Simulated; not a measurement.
# Pd2Eu2Ca4, PBE: a self-consistent calculation at fixed positions

Program: an electronic-structure code (development build), plane waves with its own PAW datasets. The cell is a known structure type with other elements put in, then strained and with its atoms displaced. It was generated, and needn't be a real material.

## Input

Lengths are in Å, energies in eV and positions fractional. Keys for the starting density, mixing and convergence are left out.

```yaml
crystal:
  lattice:
    - [4.484917, -0.00031, 0.000241]
    - [2.242833, -5.409667, 0.001609]
    - [-0.000437, 0.002243, -8.156069]
  atoms:
    - { symbol: Pd, position: [0.239329, 0.509025, 0.750498], spin: 1.0 }
    - { symbol: Pd, position: [0.643283, 0.616781, 0.256384], spin: -1.0 }
    - { symbol: Eu, position: [0.540498, 0.891656, 0.740378], spin: 7.0 }
    - { symbol: Eu, position: [0.456958, 0.086742, 0.2471], spin: -7.0 }
    - { symbol: Ca, position: [0.142503, 0.714119, 0.454262] }
    - { symbol: Ca, position: [0.864322, 0.264706, 0.930621] }
    - { symbol: Ca, position: [0.870053, 0.306422, 0.573236] }
    - { symbol: Ca, position: [0.131258, 0.7236, 0.055427] }
kpoints:
  mp_grid: { grid: [4, 4, 3], shift: [0.0, 0.5, 0.5] }
magnetization:
  spin_polarized: true
scf:
  occupations: { method: fermi_dirac }
hamiltonian:
  pseudopotentials: { kind: paw }
  xc: pbe
basis:
  ecutwfc: 420
```

## Result

- Free energy: -38746.4232 eV per cell, -4843.3029 eV per atom (its zero depends on the PAW datasets)
- Energy extrapolated to zero smearing: -38746.2928 eV per cell
- Valence electrons: 110
- k-points at the start of the run: 24
- Spin: collinear
- Total spin moment of the cell: about 0.0 μB

Electrons near each atom are the smooth valence density's integral over a sphere (radii in Å: Pd 1.40, Eu 1.40, Ca 1.40). The spheres may overlap, only waves up to 11 Å⁻¹ are summed, and the values aren't ionic charges. The spin moments are the program's own, from other spheres that don't overlap.

| Atom | Electrons | Spin moment, μB |
|---|---|---|
| Pd 1 | 17.43 | -0.02 |
| Pd 2 | 17.45 | 0.02 |
| Eu 3 | 14.90 | 6.78 |
| Eu 4 | 14.95 | -6.61 |
| Ca 5 | 8.74 | -0.01 |
| Ca 6 | 8.60 | 0.02 |
| Ca 7 | 8.64 | 0.03 |
| Ca 8 | 8.69 | -0.03 |

Long-wave Fourier components of the smooth valence density, as its integral over the cell times exp(-iG·r), in electrons:

| h k l | d, Å | Re | Im |
|---|---|---|---|
| 0 0 1 | 8.156 | -1.36 | 2.18 |
| 0 1 0 | 5.410 | -11.3 | 13.2 |
| 0 1 -1 | 4.509 | -3.00 | 3.84 |
| 0 1 1 | 4.507 | 7.23 | -6.89 |
| 1 1 0 | 4.143 | -7.26 | -2.01 |
| 1 0 0 | 4.143 | -12.9 | -3.52 |
| 0 0 2 | 4.078 | -32.5 | -1.58 |
| 1 1 -1 | 3.694 | 13.1 | -0.16 |
| 1 0 1 | 3.694 | 11.7 | 10.3 |
| 1 0 -1 | 3.693 | -9.86 | -10.5 |
| 1 1 1 | 3.693 | -9.55 | 3.79 |
| 0 1 -2 | 3.257 | 0.56 | -6.91 |
| 0 1 2 | 3.256 | 1.78 | -8.84 |
| 1 1 -2 | 2.907 | 27.6 | 0.73 |

This state isn't known to be the ground state.
